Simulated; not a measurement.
# Ag6S2I2, r2SCAN: a self-consistent calculation at fixed positions

Program: an electronic-structure code (development build), plane waves with its own PAW datasets. The cell is strained, with displaced atoms. It was generated, and needn't be a real material.

## Input

Lengths are in Å, energies in eV and positions fractional. Keys for the starting density, mixing and convergence are left out.

```yaml
crystal:
  lattice:
    - [9.771543, 0.186234, 0.259728]
    - [0.093117, 4.786359, 0.000269]
    - [0.129864, 0.000269, 4.876967]
  atoms:
    - { symbol: Ag, position: [0.252991, 0.538816, 0.984664] }
    - { symbol: Ag, position: [0.743938, 0.506929, 0.023747] }
    - { symbol: Ag, position: [0.000822, 0.517494, 0.550651] }
    - { symbol: Ag, position: [0.506232, 0.502823, 0.481279] }
    - { symbol: Ag, position: [0.259449, 0.011987, 0.469143] }
    - { symbol: Ag, position: [0.760341, 0.945648, 0.508039] }
    - { symbol: S, position: [0.260297, 0.49417, 0.541516] }
    - { symbol: S, position: [0.753439, 0.483542, 0.489936] }
    - { symbol: I, position: [0.992274, 0.00794, 0.012699] }
    - { symbol: I, position: [0.49507, 0.982637, 0.98425] }
kpoints:
  mp_grid: { grid: [2, 4, 4], shift: [0.0, 0.5, 0.5] }
magnetization:
  spin_polarized: false
scf:
  occupations: { method: cold, width: 0.02 }
  lower_state_search: "off"
hamiltonian:
  pseudopotentials: { kind: paw }
  xc: r2scan
basis:
  ecutwfc: 500
```

## Result

- Free energy: -62491.6669 eV per cell, -6249.1667 eV per atom (its zero depends on the PAW datasets)
- Energy extrapolated to zero smearing: -62491.6669 eV per cell
- Valence electrons: 160
- k-points at the start of the run: 16
- Spin: not polarised

Electrons near each atom are the smooth valence density's integral over a sphere (radii in Å: Ag 1.40, S 1.32, I 1.40). The spheres may overlap, only waves up to 11 Å⁻¹ are summed, and the values aren't ionic charges.

| Atom | Electrons |
|---|---|
| Ag 1 | 18.14 |
| Ag 2 | 18.07 |
| Ag 3 | 17.98 |
| Ag 4 | 18.06 |
| Ag 5 | 18.06 |
| Ag 6 | 18.13 |
| S 7 | 5.75 |
| S 8 | 5.76 |
| I 9 | 15.09 |
| I 10 | 15.10 |

Long-wave Fourier components of the smooth valence density, as the integral over the cell of the density times exp(-iG·r), in electrons:

| h k l | d, Å | Re | Im |
|---|---|---|---|
| 1 0 0 | 9.756 | -1.17 | 0.89 |
| 2 0 0 | 4.878 | -13.3 | 4.88 |
| 0 0 1 | 4.872 | -12.5 | 1.15 |
| 0 1 0 | 4.784 | -13.9 | 10.9 |
| 1 0 1 | 4.454 | 1.48 | 3.75 |
| 1 1 0 | 4.362 | -1.74 | -1.93 |
| 1 0 -1 | 4.269 | -1.70 | -5.27 |
| 1 -1 0 | 4.231 | 4.11 | -1.25 |
| 2 0 1 | 3.542 | 1.83 | 3.53 |
| 2 1 0 | 3.483 | 1.50 | 1.72 |
| 0 1 -1 | 3.416 | 3.21 | 4.05 |
| 0 1 1 | 3.411 | 0.65 | -4.59 |
| 2 0 -1 | 3.359 | 1.61 | -6.34 |
| 2 -1 0 | 3.352 | 2.14 | 10.8 |

This state isn't known to be the ground state.
